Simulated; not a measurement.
# La2GeMgO6, PBE: a self-consistent calculation at fixed positions

Program: an electronic-structure code (development build), plane waves with its own PAW datasets. The cell is strained, with displaced atoms. It was generated, and needn't be a real material.

## Input

Lengths are in Å, energies in eV and positions fractional. Keys for the starting density, mixing and convergence are left out.

```yaml
crystal:
  lattice:
    - [2.744302, 1.525577, 4.335512]
    - [-3.014836, 1.514124, 4.507435]
    - [-0.145186, -3.111884, 4.447326]
  atoms:
    - { symbol: La, position: [0.736315, 0.734524, 0.758042] }
    - { symbol: Ge, position: [0.491541, 0.517765, 0.471314] }
    - { symbol: Mg, position: [0.993664, 0.939505, 0.06703] }
    - { symbol: O, position: [0.684743, 0.222873, 0.82433] }
    - { symbol: O, position: [0.777463, 0.71693, 0.23941] }
    - { symbol: O, position: [0.226319, 0.772904, 0.706576] }
    - { symbol: O, position: [0.178613, 0.376384, 0.697995] }
    - { symbol: O, position: [0.752871, 0.200697, 0.335267] }
    - { symbol: O, position: [0.293997, 0.729185, 0.193018] }
    - { symbol: La, position: [0.251888, 0.25525, 0.271672] }
kpoints:
  mp_grid: { grid: [4, 4, 4], shift: [0.0, 0.0, 0.0] }
magnetization:
  spin_polarized: false
scf:
  occupations: { method: fermi_dirac, width: 0.0115 }
  lower_state_search: "off"
hamiltonian:
  pseudopotentials: { kind: paw }
  xc: pbe
basis:
  ecutwfc: 420
```

## Result

- Free energy: -22133.8023 eV per cell, -2213.3802 eV per atom (its zero depends on the PAW datasets)
- Energy extrapolated to zero smearing: -22133.8023 eV per cell
- Valence electrons: 82
- k-points at the start of the run: 36
- Spin: not polarised

Electrons near each atom are the smooth valence density's integral over a sphere (radii in Å: La 1.40, Ge 1.40, Mg 1.40, O 0.95). The spheres may overlap, only waves up to 11 Å⁻¹ are summed, and the values aren't ionic charges.

| Atom | Electrons |
|---|---|
| La 1 | 8.27 |
| Ge 2 | 14.58 |
| Mg 3 | 10.96 |
| O 4 | 5.66 |
| O 5 | 5.84 |
| O 6 | 5.71 |
| O 7 | 5.79 |
| O 8 | 5.72 |
| O 9 | 5.88 |
| La 10 | 8.17 |

Long-wave Fourier components of the smooth valence density, as its integral over the cell times exp(-iG·r), in electrons:

| h k l | d, Å | Re | Im |
|---|---|---|---|
| 0 1 0 | 4.648 | -6.89 | 6.06 |
| 1 0 0 | 4.508 | -3.18 | 0.00 |
| 1 1 1 | 4.424 | -3.80 | -1.35 |
| 0 0 1 | 4.388 | -5.36 | -5.14 |
| 0 1 1 | 4.052 | 16.0 | 1.64 |
| 1 0 1 | 3.847 | 13.9 | 2.53 |
| 1 1 0 | 3.779 | 16.1 | 6.95 |
| 1 -1 0 | 2.876 | 11.9 | 2.64 |
| 1 2 1 | 2.804 | 15.0 | 6.39 |
| 1 0 -1 | 2.724 | 11.6 | 2.48 |
| 0 1 -1 | 2.716 | 13.1 | 6.28 |
| 1 1 2 | 2.711 | 15.4 | 1.00 |
| 2 1 1 | 2.675 | 13.9 | -0.72 |
| 0 2 1 | 2.481 | -10.2 | 4.16 |

This state isn't known to be the ground state.
